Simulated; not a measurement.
# CTi2Si2Ce, PBE: a self-consistent calculation at fixed positions

Program: an electronic-structure code (development build), plane waves with its own PAW datasets. The cell is a known structure type with other elements put in, at an estimated volume. It was generated, and needn't be a real material.

## Input

Lengths are in Å, energies in eV and positions fractional. Keys for the starting density, mixing and convergence are left out.

```yaml
crystal:
  lattice:
    - [0.0, 4.10733608, 0.0]
    - [4.10733608, 0.0, 0.0]
    - [2.05366804, 2.05366804, -5.43797173]
  atoms:
    - { symbol: C, position: [0.0, 0.0, 0.0] }
    - { symbol: Ti, position: [0.75, 0.25, 0.5] }
    - { symbol: Ti, position: [0.25, 0.75, 0.5] }
    - { symbol: Si, position: [0.14772, 0.14772, 0.70456] }
    - { symbol: Si, position: [0.85228, 0.85228, 0.29544] }
    - { symbol: Ce, position: [0.5, 0.5, 0.0] }
kpoints:
  mp_grid: { grid: [5, 5, 4], shift: [0.5, 0.5, 0.5] }
magnetization:
  spin_polarized: true
scf:
  occupations: { method: fermi_dirac }
hamiltonian:
  pseudopotentials: { kind: paw }
  xc: pbe
basis:
  ecutwfc: 420
```

## Result

- Free energy: -13095.0582 eV per cell, -2182.5097 eV per atom (its zero depends on the PAW datasets)
- Energy extrapolated to zero smearing: -13094.9148 eV per cell
- Valence electrons: 48
- k-points at the start of the run: 30
- Spin: collinear
- Total spin moment of the cell: about 0.4 μB

Electrons near each atom are the smooth valence density's integral over a sphere (radii in Å: C 1.06, Ti 1.40, Si 1.40, Ce 1.40). The spheres may overlap, only waves up to 11 Å⁻¹ are summed, and the values aren't ionic charges. The spin moments are the program's own, from other spheres that don't overlap.

| Atom | Electrons | Spin moment, μB |
|---|---|---|
| C 1 | 4.26 | 0.00 |
| Ti 2 | 11.52 | 0.01 |
| Ti 3 | 11.52 | 0.01 |
| Si 4 | 4.84 | 0.00 |
| Si 5 | 4.84 | 0.00 |
| Ce 6 | 9.31 | 0.34 |

Long-wave Fourier components of the smooth valence density, as its integral over the cell times exp(-iG·r), in electrons:

| h k l | d, Å | Re | Im |
|---|---|---|---|
| 0 0 1 | 5.438 | -9.82 | 0.00 |
| 0 1 0 | 3.842 | -1.19 | 0.00 |
| 0 1 1 | 3.842 | -1.19 | 0.00 |
| 1 0 0 | 3.842 | -1.19 | 0.00 |
| 1 0 1 | 3.842 | -1.19 | 0.00 |
| 1 1 1 | 2.904 | -5.38 | 0.00 |
| 1 -1 0 | 2.904 | -5.38 | 0.00 |
| 0 0 2 | 2.719 | 18.2 | 0.00 |
| 0 1 2 | 2.718 | -3.12 | 0.00 |
| 0 1 -1 | 2.718 | -3.12 | 0.00 |
| 1 0 2 | 2.718 | -3.12 | 0.00 |
| 1 0 -1 | 2.718 | -3.12 | 0.00 |
| 1 1 0 | 2.562 | 17.7 | 0.00 |
| 1 1 2 | 2.562 | 17.7 | 0.00 |

This state isn't known to be the ground state. An open f shell has many self-consistent states, and a run often ends in a higher one.
